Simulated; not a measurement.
# O6Si2In2, r2SCAN with spin-orbit coupling: a self-consistent calculation at fixed positions

Program: an electronic-structure code (development build), plane waves with its own PAW datasets. The cell is a known structure type with other elements put in, then strained and with its atoms displaced. It was generated, and needn't be a real material.

## Input

Lengths are in Å, energies in eV and positions fractional. Keys for the starting density, mixing and convergence are left out.

```yaml
crystal:
  lattice:
    - [1.623785, 2.772974, -0.052289]
    - [-1.637451, 2.780864, -0.071869]
    - [0.071213, -0.260722, 11.657966]
  atoms:
    - { symbol: O, position: [0.261352, 0.322147, 0.093258] }
    - { symbol: O, position: [0.699139, 0.615754, 0.586028] }
    - { symbol: O, position: [0.354326, 0.32148, 0.417992] }
    - { symbol: O, position: [0.682432, 0.653501, 0.914064] }
    - { symbol: O, position: [0.022862, 0.961496, 0.238926] }
    - { symbol: O, position: [0.072402, 0.977663, 0.751608] }
    - { symbol: Si, position: [0.291761, 0.393711, 0.228149] }
    - { symbol: Si, position: [0.654585, 0.661621, 0.752031] }
    - { symbol: In, position: [0.03141, 0.035575, 0.98978] }
    - { symbol: In, position: [0.041606, 0.911497, 0.476765] }
kpoints:
  mp_grid: { grid: [6, 6, 2], shift: [0.5, 0.0, 0.5] }
magnetization:
  noncollinear: true
  spin_orbit: true
scf:
  occupations: { method: fermi_dirac, width: 0.0258 }
hamiltonian:
  pseudopotentials: { kind: paw_fr }
  xc: r2scan
basis:
  ecutwfc: 500
```

## Result

- Free energy: -15890.6780 eV per cell, -1589.0678 eV per atom (its zero depends on the PAW datasets)
- Energy extrapolated to zero smearing: -15890.6742 eV per cell
- Valence electrons: 70
- k-points at the start of the run: 36
- Spin: spinor wavefunctions, with every site's spin moment under 0.01 μB

Electrons near each atom are the smooth valence density's integral over a sphere (radii in Å: O 0.95, Si 1.40, In 1.40). The spheres may overlap, only waves up to 11 Å⁻¹ are summed, and the values aren't ionic charges.

| Atom | Electrons |
|---|---|
| O 1 | 6.05 |
| O 2 | 5.74 |
| O 3 | 5.93 |
| O 4 | 5.90 |
| O 5 | 5.91 |
| O 6 | 5.89 |
| Si 7 | 5.76 |
| Si 8 | 4.84 |
| In 9 | 12.20 |
| In 10 | 12.19 |

Long-wave Fourier components of the smooth valence density, as its integral over the cell times exp(-iG·r), in electrons:

| h k l | d, Å | Re | Im |
|---|---|---|---|
| 0 0 1 | 11.649 | 0.82 | -1.06 |
| 0 0 2 | 5.824 | 15.1 | 2.75 |
| 0 0 3 | 3.883 | -2.30 | -2.15 |
| 0 0 4 | 2.912 | 13.2 | 8.02 |
| 0 1 0 | 2.817 | 11.0 | 2.60 |
| 1 0 0 | 2.806 | 15.2 | -5.64 |
| 1 1 0 | 2.775 | 11.4 | -3.26 |
| 0 1 -1 | 2.759 | 9.18 | -3.44 |
| 1 0 -1 | 2.736 | 10.4 | 0.80 |
| 1 1 -1 | 2.727 | -12.2 | -6.18 |
| 1 0 1 | 2.720 | -6.06 | -1.69 |
| 0 1 1 | 2.718 | -5.33 | -5.30 |
| 1 1 1 | 2.672 | 8.40 | -5.73 |
| 0 1 -2 | 2.570 | 1.93 | -3.17 |

A later search on this cell and these settings reached a lower state, so the state above isn't the ground state.
